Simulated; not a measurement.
# BaF2, r2SCAN: a self-consistent calculation at fixed positions

Program: an electronic-structure code (development build), plane waves with its own PAW datasets. The system is an isolated atom, molecule or cluster in a periodic box.

## Input

Lengths are in Å, energies in eV and positions fractional. Keys for the starting density, mixing and convergence are left out.

```yaml
crystal:
  lattice:
    - [10.878538, 0.0, 0.0]
    - [0.0, 15.968468, 0.0]
    - [0.0, 0.0, 11.585947]
  atoms:
    - { symbol: Ba, position: [0.49445336, 0.495142041, 0.5015237] }
    - { symbol: F, position: [0.508084057, 0.335118326, 0.538119217] }
    - { symbol: F, position: [0.491915943, 0.664881674, 0.461880783] }
kpoints:
  mp_grid: { grid: [1, 1, 1], shift: [0.0, 0.0, 0.0] }
magnetization:
  spin_polarized: false
scf:
  occupations: { method: gaussian, width: 0.0486 }
  lower_state_search: "off"
hamiltonian:
  pseudopotentials: { kind: paw }
  xc: r2scan
basis:
  ecutwfc: 500
```

## Result

- Free energy: -7585.4126 eV per cell, -2528.4709 eV per atom (its zero depends on the PAW datasets)
- Energy extrapolated to zero smearing: -7585.4126 eV per cell
- Valence electrons: 24
- k-points at the start of the run: 1
- Spin: not polarised

Electrons near each atom are the smooth valence density's integral over a sphere (radii in Å: Ba 1.40, F 0.96). The spheres may overlap, only waves up to 11 Å⁻¹ are summed, and the values aren't ionic charges.

| Atom | Electrons |
|---|---|
| Ba 1 | 7.26 |
| F 2 | 6.65 |
| F 3 | 6.64 |

Long-wave Fourier components of the smooth valence density, as its integral over the cell times exp(-iG·r), in electrons:

| h k l | d, Å | Re | Im |
|---|---|---|---|
| 0 1 0 | 15.969 | -16.0 | -0.22 |
| 0 0 1 | 11.586 | -22.7 | 0.07 |
| 1 0 0 | 10.879 | -23.0 | -0.28 |
| 0 1 1 | 9.378 | 18.2 | 0.14 |
| 0 1 -1 | 9.378 | 12.1 | 0.28 |
| 1 1 0 | 8.991 | 15.9 | 0.48 |
| 1 -1 0 | 8.991 | 14.7 | 0.06 |
| 0 2 0 | 7.984 | 0.37 | 0.42 |
| 1 0 1 | 7.931 | 21.6 | 0.20 |
| 1 0 -1 | 7.931 | 22.0 | 0.33 |
| 1 1 1 | 7.103 | -18.0 | -0.39 |
| 1 1 -1 | 7.103 | -12.2 | -0.52 |
| 1 -1 1 | 7.103 | -10.8 | 0.01 |
| 1 -1 -1 | 7.103 | -16.9 | -0.12 |

This state isn't known to be the ground state.
